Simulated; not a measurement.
# SmPd3, r2SCAN +U: a self-consistent calculation at fixed positions

Program: an electronic-structure code (development build), plane waves with its own PAW datasets. The cell matches entry 1538047 of the Crystallography Open Database, at 1.018 times its volume per atom.

## Input

Lengths are in Å, energies in eV and positions fractional. Keys for the starting density, mixing and convergence are left out.

```yaml
crystal:
  lattice:
    - [4.13035729, 0.0, 0.0]
    - [0.0, 4.13035729, 0.0]
    - [0.0, 0.0, 4.13035729]
  atoms:
    - { symbol: Sm, position: [0.0, 0.0, 0.0] }
    - { symbol: Pd, position: [0.0, 0.5, 0.5] }
    - { symbol: Pd, position: [0.5, 0.0, 0.5] }
    - { symbol: Pd, position: [0.5, 0.5, 0.0] }
kpoints:
  mp_grid: { grid: [4, 4, 4], shift: [0.0, 0.0, 0.0] }
magnetization:
  spin_polarized: true
scf:
  occupations: { method: fermi_dirac }
hamiltonian:
  pseudopotentials: { kind: paw }
  xc: r2scan
  hubbard:
    projectors: all-electron-ortho-atomic
    sites: [{ species: Sm, l: f, u_eff: 4.58 }]
basis:
  ecutwfc: 500
```

## Result

- Free energy: -29217.7558 eV per cell, -7304.4389 eV per atom (its zero depends on the PAW datasets)
- Energy extrapolated to zero smearing: -29217.7399 eV per cell
- Valence electrons: 70
- k-points at the start of the run: 36 (the crystal's symmetry wasn't imposed)
- Spin: collinear
- Total spin moment of the cell: about 5.1 μB

Electrons near each atom are the smooth valence density's integral over a sphere (radii in Å: Sm 1.40, Pd 1.40). The spheres may overlap, only waves up to 11 Å⁻¹ are summed, and the values aren't ionic charges. The spin moments are the program's own, from other spheres that don't overlap.

| Atom | Electrons | Spin moment, μB |
|---|---|---|
| Sm 1 | 13.75 | 5.08 |
| Pd 2 | 17.37 | -0.05 |
| Pd 3 | 17.37 | -0.04 |
| Pd 4 | 17.37 | -0.04 |

Eigenvalues of the Hubbard occupation matrices (spin up; spin down):

- Sm 1 4f: 0.03 0.04 1.00 1.00 1.00 1.00 1.00; 0.01 0.01 0.01 0.01 0.01 0.01 0.01

Long-wave Fourier components of the smooth valence density, as its integral over the cell times exp(-iG·r), in electrons:

| h k l | d, Å | Re | Im |
|---|---|---|---|
| 0 0 1 | 4.130 | -3.16 | 0.00 |
| 0 1 0 | 4.130 | -3.16 | 0.00 |
| 1 0 0 | 4.130 | -3.16 | 0.00 |
| 0 1 1 | 2.921 | -3.10 | 0.00 |
| 0 1 -1 | 2.921 | -3.11 | 0.00 |
| 1 0 1 | 2.921 | -3.09 | 0.00 |
| 1 0 -1 | 2.921 | -3.09 | 0.00 |
| 1 1 0 | 2.921 | -3.09 | 0.00 |
| 1 -1 0 | 2.921 | -3.09 | 0.00 |
| 1 1 1 | 2.385 | 34.6 | 0.00 |
| 1 1 -1 | 2.385 | 34.6 | 0.00 |
| 1 -1 1 | 2.385 | 34.6 | 0.00 |
| 1 -1 -1 | 2.385 | 34.6 | 0.00 |
| 0 0 2 | 2.065 | 28.6 | 0.00 |

This state isn't known to be the ground state. An open f shell has many self-consistent states, and a run often ends in a higher one.
